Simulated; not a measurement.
# Ti2In2Au4, r2SCAN: a self-consistent calculation at fixed positions

Program: an electronic-structure code (development build), plane waves with its own PAW datasets. The cell is strained, with displaced atoms. It was generated, and needn't be a real material.

## Input

Lengths are in Å, energies in eV and positions fractional. Keys for the starting density, mixing and convergence are left out.

```yaml
crystal:
  lattice:
    - [-3.139358, -0.052847, 3.139471]
    - [3.166861, 0.048627, 3.166973]
    - [0.101473, 6.380504, -0.00422]
  atoms:
    - { symbol: Ti, position: [0.994871, 0.013706, 0.486048] }
    - { symbol: Ti, position: [0.550889, 0.47058, 0.999855] }
    - { symbol: In, position: [0.009386, 0.019501, 0.003654] }
    - { symbol: In, position: [0.501681, 0.527135, 0.469129] }
    - { symbol: Au, position: [0.01199, 0.483535, 0.256233] }
    - { symbol: Au, position: [0.496867, 0.014755, 0.725565] }
    - { symbol: Au, position: [0.007044, 0.529339, 0.762743] }
    - { symbol: Au, position: [0.469292, 0.986693, 0.253218] }
kpoints:
  mp_grid: { grid: [4, 4, 3], shift: [0.0, 0.5, 0.5] }
magnetization:
  spin_polarized: false
scf:
  occupations: { method: fermi_dirac }
  lower_state_search: "off"
hamiltonian:
  pseudopotentials: { kind: paw }
  xc: r2scan
basis:
  ecutwfc: 500
```

## Result

- Free energy: -68886.9173 eV per cell, -8610.8647 eV per atom (its zero depends on the PAW datasets)
- Energy extrapolated to zero smearing: -68886.8503 eV per cell
- Valence electrons: 126
- k-points at the start of the run: 24
- Spin: not polarised

Electrons near each atom are the smooth valence density's integral over a sphere (radii in Å: Ti 1.40, In 1.40, Au 1.40). The spheres may overlap, only waves up to 11 Å⁻¹ are summed, and the values aren't ionic charges.

| Atom | Electrons |
|---|---|
| Ti 1 | 11.07 |
| Ti 2 | 11.01 |
| In 3 | 11.84 |
| In 4 | 11.94 |
| Au 5 | 18.32 |
| Au 6 | 18.14 |
| Au 7 | 18.15 |
| Au 8 | 18.33 |

Long-wave Fourier components of the smooth valence density, as its integral over the cell times exp(-iG·r), in electrons:

| h k l | d, Å | Re | Im |
|---|---|---|---|
| 0 0 1 | 6.378 | -1.98 | -3.56 |
| 0 1 0 | 4.478 | 0.42 | -0.99 |
| 1 0 0 | 4.439 | 0.68 | -2.22 |
| 0 1 1 | 3.703 | -3.47 | -2.23 |
| 1 0 -1 | 3.684 | 6.84 | 1.22 |
| 0 1 -1 | 3.628 | -0.84 | -3.70 |
| 1 0 1 | 3.604 | 1.32 | 2.50 |
| 0 0 2 | 3.189 | -18.2 | 3.73 |
| 1 1 0 | 3.153 | -17.6 | -4.33 |
| 1 -1 0 | 3.152 | -18.7 | -3.31 |
| 1 -1 -1 | 2.862 | -3.06 | -2.81 |
| 1 1 -1 | 2.828 | 8.61 | 1.67 |
| 1 1 1 | 2.825 | -5.42 | -2.53 |
| 1 -1 1 | 2.790 | 4.66 | -6.81 |

This state isn't known to be the ground state.
